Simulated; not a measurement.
# F6CrCs2, PBE: a self-consistent calculation at fixed positions

Program: an electronic-structure code (development build), plane waves with its own PAW datasets. The cell is a slab in vacuum. It was generated, and needn't be a real material.

## Input

Lengths are in Å, energies in eV and positions fractional. Keys for the starting density, mixing and convergence are left out.

```yaml
crystal:
  lattice:
    - [6.213447, 0.0, 0.0]
    - [0.039227, -6.194473, 0.0]
    - [0.0, 0.0, 13.507974]
  atoms:
    - { symbol: F, position: [0.714532, 0.095239, 0.057184] }
    - { symbol: F, position: [0.090447, 0.120922, 0.076362] }
    - { symbol: F, position: [0.09068, 0.729389, 0.060517] }
    - { symbol: F, position: [0.702285, 0.732739, 0.063904] }
    - { symbol: F, position: [0.887865, 0.956145, 0.203295] }
    - { symbol: F, position: [0.42932, 0.425954, 0.268699] }
    - { symbol: Cr, position: [0.897827, 0.902634, 0.049924] }
    - { symbol: Cs, position: [0.885038, 0.387273, 0.241606] }
    - { symbol: Cs, position: [0.419461, 0.902512, 0.217623] }
kpoints:
  mp_grid: { grid: [3, 3, 1], shift: [0.0, 0.5, 0.0] }
magnetization:
  spin_polarized: false
scf:
  occupations: { method: fermi_dirac }
  lower_state_search: "off"
hamiltonian:
  pseudopotentials: { kind: paw }
  xc: pbe
basis:
  ecutwfc: 420
```

## Result

- Free energy: -19572.0454 eV per cell, -2174.6717 eV per atom (its zero depends on the PAW datasets)
- Energy extrapolated to zero smearing: -19571.8650 eV per cell
- Valence electrons: 74
- k-points at the start of the run: 5
- Spin: not polarised

Electrons near each atom are the smooth valence density's integral over a sphere (radii in Å: F 0.96, Cr 1.40, Cs 1.40). The spheres may overlap, only waves up to 11 Å⁻¹ are summed, and the values aren't ionic charges.

| Atom | Electrons |
|---|---|
| F 1 | 6.79 |
| F 2 | 6.70 |
| F 3 | 6.81 |
| F 4 | 6.81 |
| F 5 | 6.65 |
| F 6 | 6.63 |
| Cr 7 | 16.69 |
| Cs 8 | 6.69 |
| Cs 9 | 6.69 |

Long-wave Fourier components of the smooth valence density, as its integral over the cell times exp(-iG·r), in electrons:

| h k l | d, Å | Re | Im |
|---|---|---|---|
| 0 0 1 | 13.508 | 41.8 | -45.5 |
| 0 0 2 | 6.754 | 2.75 | -32.5 |
| 1 0 0 | 6.213 | 15.5 | 15.4 |
| 0 1 0 | 6.194 | 19.3 | 9.88 |
| 1 0 1 | 5.645 | 23.6 | 8.91 |
| 1 0 -1 | 5.645 | 11.0 | 17.6 |
| 0 1 1 | 5.631 | 22.4 | 5.45 |
| 0 1 -1 | 5.631 | 18.7 | 19.2 |
| 1 0 2 | 4.573 | 23.3 | -5.92 |
| 1 0 -2 | 4.573 | 4.25 | 21.8 |
| 0 1 2 | 4.565 | 22.7 | -6.94 |
| 0 1 -2 | 4.565 | 4.28 | 28.6 |
| 0 0 3 | 4.503 | 8.76 | -12.7 |
| 1 1 0 | 4.401 | 8.73 | 14.0 |

This state isn't known to be the ground state.
